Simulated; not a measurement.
# Bi2Ag2K3, a composed functional: a self-consistent calculation at fixed positions

Program: an electronic-structure code (development build), plane waves with its own PAW datasets. The cell is a crystal's, with a point defect. It was generated, and needn't be a real material.

## Input

Lengths are in Å, energies in eV and positions fractional. Keys for the starting density, mixing and convergence are left out.

```yaml
crystal:
  lattice:
    - [5.240911, 3.996715, -0.013196]
    - [5.359921, -4.146685, -0.030095]
    - [0.02595, -0.012765, -6.034404]
  atoms:
    - { symbol: Bi, position: [0.245581, 0.807531, 0.721202] }
    - { symbol: Bi, position: [0.719617, 0.225939, 0.28495] }
    - { symbol: Ag, position: [0.438126, 0.553017, 0.983222] }
    - { symbol: Ag, position: [0.494892, 0.512754, 0.481679] }
    - { symbol: K, position: [0.670842, 0.983263, 0.802544] }
    - { symbol: K, position: [0.302041, 0.050306, 0.222621] }
    - { symbol: K, position: [0.02176, 0.641197, 0.318752] }
kpoints:
  mp_grid: { grid: [3, 3, 3], shift: [0.5, 0.5, 0.5] }
magnetization:
  spin_polarized: false
scf:
  occupations: { method: gaussian, width: 0.2402 }
  lower_state_search: "off"
hamiltonian:
  pseudopotentials: { kind: paw }
  xc: { exchange: r2scan, correlation: pbe }
basis:
  ecutwfc: 500
```

## Result

- Free energy: -44653.1213 eV per cell, -6379.0173 eV per atom (its zero depends on the PAW datasets)
- Energy extrapolated to zero smearing: -44653.0384 eV per cell
- Valence electrons: 95
- k-points at the start of the run: 14
- Spin: not polarised

Electrons near each atom are the smooth valence density's integral over a sphere (radii in Å: Bi 1.40, Ag 1.40, K 1.40). The spheres may overlap, only waves up to 11 Å⁻¹ are summed, and the values aren't ionic charges.

| Atom | Electrons |
|---|---|
| Bi 1 | 13.10 |
| Bi 2 | 13.02 |
| Ag 3 | 18.15 |
| Ag 4 | 18.24 |
| K 5 | 7.85 |
| K 6 | 7.86 |
| K 7 | 7.85 |

Long-wave Fourier components of the smooth valence density, as its integral over the cell times exp(-iG·r), in electrons:

| h k l | d, Å | Re | Im |
|---|---|---|---|
| 0 1 0 | 6.547 | -17.0 | 10.7 |
| 1 0 0 | 6.368 | -33.8 | -8.87 |
| 0 0 1 | 6.034 | -4.47 | -7.06 |
| 1 1 0 | 5.299 | 43.9 | 6.41 |
| 0 1 1 | 4.456 | -14.6 | 8.33 |
| 0 1 -1 | 4.419 | 23.8 | -4.11 |
| 1 0 1 | 4.384 | 6.97 | -8.62 |
| 1 0 -1 | 4.376 | -12.0 | -0.47 |
| 1 -1 0 | 4.070 | -1.00 | 2.55 |
| 1 1 1 | 3.998 | -2.61 | 3.17 |
| 1 1 -1 | 3.965 | -5.82 | -3.19 |
| 1 -1 -1 | 3.381 | 12.6 | 8.65 |
| 1 -1 1 | 3.368 | -10.4 | 12.3 |
| 1 2 0 | 3.275 | -26.3 | 0.38 |

This state isn't known to be the ground state.
